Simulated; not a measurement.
# O2NaMn, PBEsol with spin-orbit coupling: a self-consistent calculation at fixed positions

Program: an electronic-structure code (development build), plane waves with its own PAW datasets. The cell is strained, with displaced atoms. It was generated, and needn't be a real material.

## Input

Lengths are in Å, energies in eV and positions fractional. Keys for the starting density, mixing and convergence are left out.

```yaml
crystal:
  lattice:
    - [0.049452, 2.807432, -0.046264]
    - [2.744203, -1.355042, -0.024283]
    - [-0.44617, 1.479845, -5.247632]
  atoms:
    - { symbol: O, position: [0.16291, 0.705056, 0.220268] }
    - { symbol: O, position: [0.772739, 0.253077, 0.808494] }
    - { symbol: Na, position: [0.501953, 0.478465, 0.508232] }
    - { symbol: Mn, position: [0.937764, 0.985129, 0.025188], spin: 4.5, spin_axis: [0.08026, -0.22475, 0.9711] }
kpoints:
  mp_grid: { grid: [7, 6, 4], shift: [0.0, 0.0, 0.0] }
magnetization:
  noncollinear: true
  spin_orbit: true
scf:
  occupations: { method: fermi_dirac }
hamiltonian:
  pseudopotentials: { kind: paw_fr }
  xc: pbesol
basis:
  ecutwfc: 420
```

## Result

- Free energy: -6467.6155 eV per cell, -1616.9039 eV per atom (its zero depends on the PAW datasets)
- Energy extrapolated to zero smearing: -6467.6063 eV per cell
- Valence electrons: 36
- k-points at the start of the run: 168
- Spin: spinor wavefunctions
- Total spin moment of the cell: about (-3.0, 0.3, 2.5) μB

Electrons near each atom are the smooth valence density's integral over a sphere (radii in Å: O 0.95, Na 1.40, Mn 1.40). The spheres may overlap, only waves up to 11 Å⁻¹ are summed, and the values aren't ionic charges. The spin moments are the program's own, under a smooth weight round each atom that overlaps its neighbours', so an atom can show some of a neighbour's spin and they needn't add up to the total.

| Atom | Electrons | Spin moment (x, y, z), μB |
|---|---|---|
| O 1 | 5.74 | -0.41, 0.04, 0.35 |
| O 2 | 5.70 | -0.38, 0.04, 0.32 |
| Na 3 | 8.79 | -0.02, 0.00, 0.02 |
| Mn 4 | 15.25 | -2.56, 0.27, 2.17 |

Long-wave Fourier components of the smooth valence density, as the integral over the cell of the density times exp(-iG·r), in electrons:

| h k l | d, Å | Re | Im |
|---|---|---|---|
| 0 0 1 | 5.230 | 7.86 | -1.88 |
| 0 1 0 | 2.760 | 2.04 | -0.12 |
| 0 0 2 | 2.615 | 8.33 | -2.33 |
| 0 1 -1 | 2.519 | 7.30 | 1.71 |
| 1 0 0 | 2.471 | 4.84 | 4.04 |
| 1 0 1 | 2.465 | 8.61 | 0.99 |
| 1 -1 1 | 2.431 | -0.57 | 2.52 |
| 0 1 1 | 2.370 | 21.4 | 0.21 |
| 1 -1 0 | 2.366 | 7.00 | 1.18 |
| 1 -1 2 | 2.072 | 17.7 | -2.02 |
| 1 0 -1 | 2.058 | 18.0 | 6.07 |
| 1 0 2 | 2.048 | -2.56 | 1.11 |
| 0 1 -2 | 1.972 | -0.49 | 1.01 |
| 1 -1 -1 | 1.957 | 0.92 | 3.65 |

This state isn't known to be the ground state.
